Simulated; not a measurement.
# LaPb3, r2SCAN: a self-consistent calculation at fixed positions

Program: an electronic-structure code (development build), plane waves with its own PAW datasets. The cell matches entry 1539054 of the Crystallography Open Database, at 1.050 times its volume per atom.

## Input

Lengths are in Å, energies in eV and positions fractional. Keys for the starting density, mixing and convergence are left out.

```yaml
crystal:
  lattice:
    - [4.983865, 0.0, 0.0]
    - [0.0, 4.983865, 0.0]
    - [0.0, 0.0, 4.983865]
  atoms:
    - { symbol: La, position: [0.0, 0.0, 0.0] }
    - { symbol: Pb, position: [0.0, 0.5, 0.5] }
    - { symbol: Pb, position: [0.5, 0.0, 0.5] }
    - { symbol: Pb, position: [0.5, 0.5, 0.0] }
kpoints:
  mp_grid: { grid: [4, 4, 4], shift: [0.5, 0.5, 0.5] }
magnetization:
  spin_polarized: false
scf:
  occupations: { method: fermi_dirac }
  lower_state_search: "off"
hamiltonian:
  pseudopotentials: { kind: paw }
  xc: r2scan
basis:
  ecutwfc: 500
```

## Result

- Free energy: -42029.5434 eV per cell, -10507.3858 eV per atom (its zero depends on the PAW datasets)
- Energy extrapolated to zero smearing: -42029.5075 eV per cell
- Valence electrons: 53
- k-points at the start of the run: 4
- Spin: not polarised

Electrons near each atom are the smooth valence density's integral over a sphere (radii in Å: La 1.40, Pb 1.40). The spheres may overlap, only waves up to 11 Å⁻¹ are summed, and the values aren't ionic charges.

| Atom | Electrons |
|---|---|
| La 1 | 8.16 |
| Pb 2 | 12.04 |
| Pb 3 | 12.04 |
| Pb 4 | 12.04 |

Long-wave Fourier components of the smooth valence density, as its integral over the cell times exp(-iG·r), in electrons:

| h k l | d, Å | Re | Im |
|---|---|---|---|
| 0 0 1 | 4.984 | -3.64 | 0.00 |
| 0 1 0 | 4.984 | -3.64 | 0.00 |
| 1 0 0 | 4.984 | -3.64 | 0.00 |
| 0 1 1 | 3.524 | -3.76 | 0.00 |
| 0 1 -1 | 3.524 | -3.76 | 0.00 |
| 1 0 1 | 3.524 | -3.76 | 0.00 |
| 1 0 -1 | 3.524 | -3.76 | 0.00 |
| 1 1 0 | 3.524 | -3.76 | 0.00 |
| 1 -1 0 | 3.524 | -3.76 | 0.00 |
| 1 1 1 | 2.877 | 25.1 | 0.00 |
| 1 1 -1 | 2.877 | 25.1 | 0.00 |
| 1 -1 1 | 2.877 | 25.1 | 0.00 |
| 1 -1 -1 | 2.877 | 25.1 | 0.00 |
| 0 0 2 | 2.492 | 20.6 | 0.00 |

This state isn't known to be the ground state.
